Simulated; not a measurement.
# Sb4Nd3Pt7, PBE: a self-consistent calculation at fixed positions

Program: an electronic-structure code (development build), plane waves with its own PAW datasets. The cell is disordered. It was generated, and needn't be a real material.

## Input

Lengths are in Å, energies in eV and positions fractional. Keys for the starting density, mixing and convergence are left out.

```yaml
crystal:
  lattice:
    - [7.319072, -2.243105, 0.473744]
    - [-0.082047, 6.300187, 0.607202]
    - [-0.635155, 0.28722, 6.679766]
  atoms:
    - { symbol: Sb, position: [0.963738, 0.615448, 0.765789] }
    - { symbol: Sb, position: [0.205073, 0.979972, 0.610252] }
    - { symbol: Nd, position: [0.311837, 0.030882, 0.187226] }
    - { symbol: Nd, position: [0.958312, 0.264157, 0.502543] }
    - { symbol: Nd, position: [0.716386, 0.194382, 0.971185] }
    - { symbol: Pt, position: [0.556229, 0.073118, 0.563045] }
    - { symbol: Pt, position: [0.002566, 0.994505, 0.901944] }
    - { symbol: Pt, position: [0.322436, 0.561552, 0.336303] }
    - { symbol: Pt, position: [0.3957, 0.32585, 0.779948] }
    - { symbol: Pt, position: [0.629806, 0.458957, 0.324992] }
    - { symbol: Pt, position: [0.377404, 0.724479, 0.813728] }
    - { symbol: Pt, position: [0.139224, 0.388903, 0.021376] }
    - { symbol: Sb, position: [0.973472, 0.641333, 0.172828] }
    - { symbol: Sb, position: [0.68755, 0.67761, 0.95581] }
kpoints:
  mp_grid: { grid: [3, 3, 3], shift: [0.0, 0.0, 0.5] }
magnetization:
  spin_polarized: false
scf:
  occupations: { method: fermi_dirac }
  lower_state_search: "off"
hamiltonian:
  pseudopotentials: { kind: paw }
  xc: pbe
basis:
  ecutwfc: 420
```

## Result

- Free energy: -135589.4839 eV per cell, -9684.9631 eV per atom (its zero depends on the PAW datasets)
- Energy extrapolated to zero smearing: -135588.5623 eV per cell
- Valence electrons: 228
- k-points at the start of the run: 14
- Spin: not polarised

Electrons near each atom are the smooth valence density's integral over a sphere (radii in Å: Sb 1.40, Nd 1.40, Pt 1.40). The spheres may overlap, only waves up to 11 Å⁻¹ are summed, and the values aren't ionic charges.

| Atom | Electrons |
|---|---|
| Sb 1 | 13.53 |
| Sb 2 | 13.57 |
| Nd 3 | 11.63 |
| Nd 4 | 11.62 |
| Nd 5 | 11.66 |
| Pt 6 | 17.04 |
| Pt 7 | 17.37 |
| Pt 8 | 16.86 |
| Pt 9 | 17.00 |
| Pt 10 | 16.99 |
| Pt 11 | 17.15 |
| Pt 12 | 17.19 |
| Sb 13 | 13.49 |
| Sb 14 | 13.46 |

Long-wave Fourier components of the smooth valence density, as its integral over the cell times exp(-iG·r), in electrons:

| h k l | d, Å | Re | Im |
|---|---|---|---|
| 1 0 0 | 7.322 | -2.36 | -23.0 |
| 0 0 1 | 6.651 | 22.1 | 20.9 |
| 0 1 0 | 5.989 | -18.6 | -5.44 |
| 1 -1 0 | 5.498 | -1.91 | -12.2 |
| 1 0 1 | 4.923 | 28.2 | 4.81 |
| 1 0 -1 | 4.923 | 16.3 | 3.73 |
| 0 1 1 | 4.778 | -11.9 | 39.1 |
| 1 -1 -1 | 4.517 | 22.1 | 4.18 |
| 0 1 -1 | 4.183 | -8.43 | -12.4 |
| 1 1 0 | 4.083 | 4.52 | 2.10 |
| 1 -1 1 | 4.004 | 17.3 | 11.0 |
| 2 0 0 | 3.661 | 12.0 | 2.62 |
| 2 -1 0 | 3.637 | 18.9 | -6.01 |
| 1 1 1 | 3.630 | -15.6 | 4.05 |

This state isn't known to be the ground state.
